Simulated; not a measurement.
# Ga2Pt2Cd2, a composed functional: a self-consistent calculation at fixed positions

Program: an electronic-structure code (development build), plane waves with its own PAW datasets. The cell is a known structure type with other elements put in, at an estimated volume. It was generated, and needn't be a real material.

## Input

Lengths are in Å, energies in eV and positions fractional. Keys for the starting density, mixing and convergence are left out.

```yaml
crystal:
  lattice:
    - [4.655291, 0.0, 0.0]
    - [-2.327645, 4.031602, 0.0]
    - [0.0, 0.0, 5.997667]
  atoms:
    - { symbol: Ga, position: [0.3333, 0.6667, 0.75] }
    - { symbol: Ga, position: [0.6666, 0.3333, 0.25] }
    - { symbol: Pt, position: [0.3333, 0.6667, 0.25] }
    - { symbol: Pt, position: [0.6666, 0.3333, 0.75] }
    - { symbol: Cd, position: [0.0, 0.0, 0.0] }
    - { symbol: Cd, position: [0.0, 0.0, 0.5] }
kpoints:
  mp_grid: { grid: [5, 5, 3], shift: [0.0, 0.0, 0.0] }
magnetization:
  spin_polarized: false
scf:
  occupations: { method: fermi_dirac, width: 0.011 }
  lower_state_search: "off"
hamiltonian:
  pseudopotentials: { kind: paw }
  xc: { exchange: r2scan, correlation: pbe }
basis:
  ecutwfc: 500
```

## Result

- Free energy: -49186.6018 eV per cell, -8197.7670 eV per atom (its zero depends on the PAW datasets)
- Energy extrapolated to zero smearing: -49186.6009 eV per cell
- Valence electrons: 102
- k-points at the start of the run: 18
- Spin: not polarised

Electrons near each atom are the smooth valence density's integral over a sphere (radii in Å: Ga 1.40, Pt 1.40, Cd 1.40). The spheres may overlap, only waves up to 11 Å⁻¹ are summed, and the values aren't ionic charges.

| Atom | Electrons |
|---|---|
| Ga 1 | 11.90 |
| Ga 2 | 11.90 |
| Pt 3 | 16.92 |
| Pt 4 | 16.92 |
| Cd 5 | 18.66 |
| Cd 6 | 18.66 |

Long-wave Fourier components of the smooth valence density, as its integral over the cell times exp(-iG·r), in electrons:

| h k l | d, Å | Re | Im |
|---|---|---|---|
| 0 1 0 | 4.032 | 7.60 | 0.00 |
| 1 0 0 | 4.032 | 7.59 | -0.01 |
| 1 -1 0 | 4.032 | 7.59 | -0.01 |
| 0 1 1 | 3.346 | 4.17 | 0.00 |
| 0 1 -1 | 3.346 | -4.17 | 0.00 |
| 1 0 1 | 3.346 | -4.17 | 0.00 |
| 1 0 -1 | 3.346 | 4.17 | 0.00 |
| 1 -1 1 | 3.346 | 4.17 | 0.00 |
| 1 -1 -1 | 3.346 | -4.17 | 0.00 |
| 0 0 2 | 2.999 | -13.0 | 0.00 |
| 0 1 2 | 2.406 | 39.0 | 0.00 |
| 0 1 -2 | 2.406 | 39.0 | 0.00 |
| 1 0 2 | 2.406 | 39.0 | 0.01 |
| 1 0 -2 | 2.406 | 39.0 | 0.01 |

This state isn't known to be the ground state.
